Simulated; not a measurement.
# PtDy2Si4Mg6, r2SCAN: a self-consistent calculation at fixed positions

Program: an electronic-structure code (development build), plane waves with its own PAW datasets. The cell is a known structure type with other elements put in, at an estimated volume. It was generated, and needn't be a real material.

## Input

Lengths are in Å, energies in eV and positions fractional. Keys for the starting density, mixing and convergence are left out.

```yaml
crystal:
  lattice:
    - [2.114402, 3.66225, 0.0]
    - [-2.114402, 3.66225, 0.0]
    - [0.0, -2.4415, 17.200118]
  atoms:
    - { symbol: Pt, position: [0.0, 0.0, 0.0] }
    - { symbol: Dy, position: [0.43376, 0.43386, 0.30138] }
    - { symbol: Dy, position: [0.56624, 0.56614, 0.69862] }
    - { symbol: Si, position: [0.13494, 0.13494, 0.40482] }
    - { symbol: Si, position: [0.86506, 0.86506, 0.59518] }
    - { symbol: Si, position: [0.73418, 0.73408, 0.20244] }
    - { symbol: Si, position: [0.26582, 0.26592, 0.79756] }
    - { symbol: Mg, position: [0.81488, 0.81478, 0.44454] }
    - { symbol: Mg, position: [0.18512, 0.18522, 0.55546] }
    - { symbol: Mg, position: [0.68186, 0.68176, 0.04548] }
    - { symbol: Mg, position: [0.31814, 0.31824, 0.95452] }
    - { symbol: Mg, position: [0.0499, 0.0499, 0.1497] }
    - { symbol: Mg, position: [0.9501, 0.9501, 0.8503] }
kpoints:
  mp_grid: { grid: [5, 5, 1], shift: [0.5, 0.5, 0.5] }
magnetization:
  spin_polarized: false
scf:
  occupations: { method: fermi_dirac, width: 0.0492 }
  lower_state_search: standard
hamiltonian:
  pseudopotentials: { kind: paw }
  xc: r2scan
basis:
  ecutwfc: 500
```

## Result

- Free energy: -47882.0649 eV per cell, -3683.2358 eV per atom (its zero depends on the PAW datasets)
- Energy extrapolated to zero smearing: -47881.9518 eV per cell
- Valence electrons: 134
- k-points at the start of the run: 13
- Spin: not polarised

Electrons near each atom are the smooth valence density's integral over a sphere (radii in Å: Pt 1.40, Dy 1.40, Si 1.40, Mg 1.40). The spheres may overlap, only waves up to 11 Å⁻¹ are summed, and the values aren't ionic charges.

| Atom | Electrons |
|---|---|
| Pt 1 | 17.36 |
| Dy 2 | 17.77 |
| Dy 3 | 17.77 |
| Si 4 | 3.44 |
| Si 5 | 3.44 |
| Si 6 | 3.39 |
| Si 7 | 3.39 |
| Mg 8 | 9.20 |
| Mg 9 | 9.20 |
| Mg 10 | 9.31 |
| Mg 11 | 9.31 |
| Mg 12 | 9.16 |
| Mg 13 | 9.16 |

Long-wave Fourier components of the smooth valence density, as its integral over the cell times exp(-iG·r), in electrons:

| h k l | d, Å | Re | Im |
|---|---|---|---|
| 0 0 1 | 17.200 | 13.1 | 0.00 |
| 0 0 2 | 8.600 | 8.51 | 0.00 |
| 0 0 3 | 5.733 | 26.5 | 0.00 |
| 0 0 4 | 4.300 | 17.3 | 0.00 |
| 0 1 0 | 3.653 | 3.07 | 0.00 |
| 1 0 0 | 3.653 | 3.10 | 0.00 |
| 1 1 -1 | 3.653 | 3.10 | 0.00 |
| 0 1 -1 | 3.626 | 19.7 | 0.00 |
| 1 0 -1 | 3.626 | 19.7 | 0.00 |
| 1 1 0 | 3.626 | 19.7 | 0.00 |
| 0 1 1 | 3.523 | 11.3 | 0.00 |
| 1 0 1 | 3.523 | 11.3 | 0.00 |
| 1 1 -2 | 3.523 | 11.3 | 0.00 |
| 0 1 -2 | 3.451 | 23.5 | 0.00 |

This state isn't known to be the ground state.
